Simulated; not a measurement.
# Pt3V, PBE: a self-consistent calculation at fixed positions

Program: an electronic-structure code (development build), plane waves with its own PAW datasets. The cell is a known structure type with other elements put in, at an estimated volume. It was generated, and needn't be a real material.

## Input

Lengths are in Å, energies in eV and positions fractional. Keys for the starting density, mixing and convergence are left out.

```yaml
crystal:
  lattice:
    - [3.873343, 0.0, 0.0]
    - [0.0, 3.873343, 0.0]
    - [0.0, 0.0, 3.873343]
  atoms:
    - { symbol: Pt, position: [0.0, 0.5, 0.5] }
    - { symbol: Pt, position: [0.5, 0.0, 0.5] }
    - { symbol: Pt, position: [0.5, 0.5, 0.0] }
    - { symbol: V, position: [0.0, 0.0, 0.0] }
kpoints:
  mp_grid: { grid: [5, 5, 5], shift: [0.5, 0.5, 0.5] }
magnetization:
  spin_polarized: false
scf:
  occupations: { method: gaussian, width: 0.0926 }
  lower_state_search: "off"
hamiltonian:
  pseudopotentials: { kind: paw }
  xc: pbe
basis:
  ecutwfc: 420
```

## Result

- Free energy: -40482.9672 eV per cell, -10120.7418 eV per atom (its zero depends on the PAW datasets)
- Energy extrapolated to zero smearing: -40482.9417 eV per cell
- Valence electrons: 67
- k-points at the start of the run: 10
- Spin: not polarised

Electrons near each atom are the smooth valence density's integral over a sphere (radii in Å: Pt 1.40, V 1.40). The spheres may overlap, only waves up to 11 Å⁻¹ are summed, and the values aren't ionic charges.

| Atom | Electrons |
|---|---|
| Pt 1 | 17.21 |
| Pt 2 | 17.21 |
| Pt 3 | 17.21 |
| V 4 | 12.27 |

Long-wave Fourier components of the smooth valence density, as its integral over the cell times exp(-iG·r), in electrons:

| h k l | d, Å | Re | Im |
|---|---|---|---|
| 0 0 1 | 3.873 | -3.41 | 0.00 |
| 0 1 0 | 3.873 | -3.41 | 0.00 |
| 1 0 0 | 3.873 | -3.41 | 0.00 |
| 0 1 1 | 2.739 | -2.17 | 0.00 |
| 0 1 -1 | 2.739 | -2.17 | 0.00 |
| 1 0 1 | 2.739 | -2.17 | 0.00 |
| 1 0 -1 | 2.739 | -2.17 | 0.00 |
| 1 1 0 | 2.739 | -2.17 | 0.00 |
| 1 -1 0 | 2.739 | -2.17 | 0.00 |
| 1 1 1 | 2.236 | 29.2 | 0.00 |
| 1 1 -1 | 2.236 | 29.2 | 0.00 |
| 1 -1 1 | 2.236 | 29.2 | 0.00 |
| 1 -1 -1 | 2.236 | 29.2 | 0.00 |
| 0 0 2 | 1.937 | 23.4 | 0.00 |

This state isn't known to be the ground state.
